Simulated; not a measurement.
# H4Pr4Cd2, PBE: a self-consistent calculation at fixed positions

Program: an electronic-structure code (development build), plane waves with its own PAW datasets. The cell is a known structure type with other elements put in, then strained and with its atoms displaced. It was generated, and needn't be a real material.

## Input

Lengths are in Å, energies in eV and positions fractional. Keys for the starting density, mixing and convergence are left out.

```yaml
crystal:
  lattice:
    - [7.285701, -0.068683, -0.068915]
    - [-0.068683, 7.253343, 0.150194]
    - [-0.034868, 0.075992, 3.670904]
  atoms:
    - { symbol: H, position: [0.396488, 0.882269, 0.958661] }
    - { symbol: H, position: [0.12032, 0.381748, 0.020528] }
    - { symbol: H, position: [0.634219, 0.103925, 0.977659] }
    - { symbol: H, position: [0.897018, 0.615857, 0.982794] }
    - { symbol: Pr, position: [0.194206, 0.658008, 0.490849] }
    - { symbol: Pr, position: [0.328433, 0.174971, 0.506207] }
    - { symbol: Pr, position: [0.813287, 0.323608, 0.503326] }
    - { symbol: Pr, position: [0.653814, 0.819328, 0.553549] }
    - { symbol: Cd, position: [0.991571, 0.00527, 0.933876] }
    - { symbol: Cd, position: [0.484006, 0.50772, 0.943] }
kpoints:
  mp_grid: { grid: [3, 3, 5], shift: [0.0, 0.0, 0.0] }
magnetization:
  spin_polarized: false
scf:
  occupations: { method: fermi_dirac }
  lower_state_search: "off"
hamiltonian:
  pseudopotentials: { kind: paw }
  xc: pbe
basis:
  ecutwfc: 420
```

## Result

- Free energy: -44308.8431 eV per cell, -4430.8843 eV per atom (its zero depends on the PAW datasets)
- Energy extrapolated to zero smearing: -44307.9100 eV per cell
- Valence electrons: 96
- k-points at the start of the run: 23
- Spin: not polarised

Electrons near each atom are the smooth valence density's integral over a sphere (radii in Å: H 0.66, Pr 1.40, Cd 1.40). The spheres may overlap, only waves up to 11 Å⁻¹ are summed, and the values aren't ionic charges.

| Atom | Electrons |
|---|---|
| H 1 | 0.57 |
| H 2 | 0.56 |
| H 3 | 0.56 |
| H 4 | 0.55 |
| Pr 5 | 10.46 |
| Pr 6 | 10.44 |
| Pr 7 | 10.42 |
| Pr 8 | 10.47 |
| Cd 9 | 18.83 |
| Cd 10 | 18.98 |

Long-wave Fourier components of the smooth valence density, as its integral over the cell times exp(-iG·r), in electrons:

| h k l | d, Å | Re | Im |
|---|---|---|---|
| 1 0 0 | 7.284 | -3.33 | -1.67 |
| 0 1 0 | 7.248 | -1.23 | -0.12 |
| 1 -1 0 | 5.185 | 23.9 | 6.27 |
| 1 1 0 | 5.091 | 25.6 | 0.34 |
| 0 0 1 | 3.668 | 2.96 | 14.2 |
| 2 0 0 | 3.642 | 13.5 | 4.33 |
| 0 2 0 | 3.624 | 14.8 | -3.59 |
| 0 1 1 | 3.328 | -0.94 | 3.05 |
| 1 0 -1 | 3.301 | 3.47 | 1.08 |
| 2 -1 0 | 3.278 | -13.1 | -2.78 |
| 1 -2 0 | 3.268 | 18.3 | -1.65 |
| 1 0 1 | 3.252 | -0.26 | -0.69 |
| 2 1 0 | 3.231 | 17.2 | 0.23 |
| 1 2 0 | 3.221 | -14.4 | -1.82 |

This state isn't known to be the ground state.
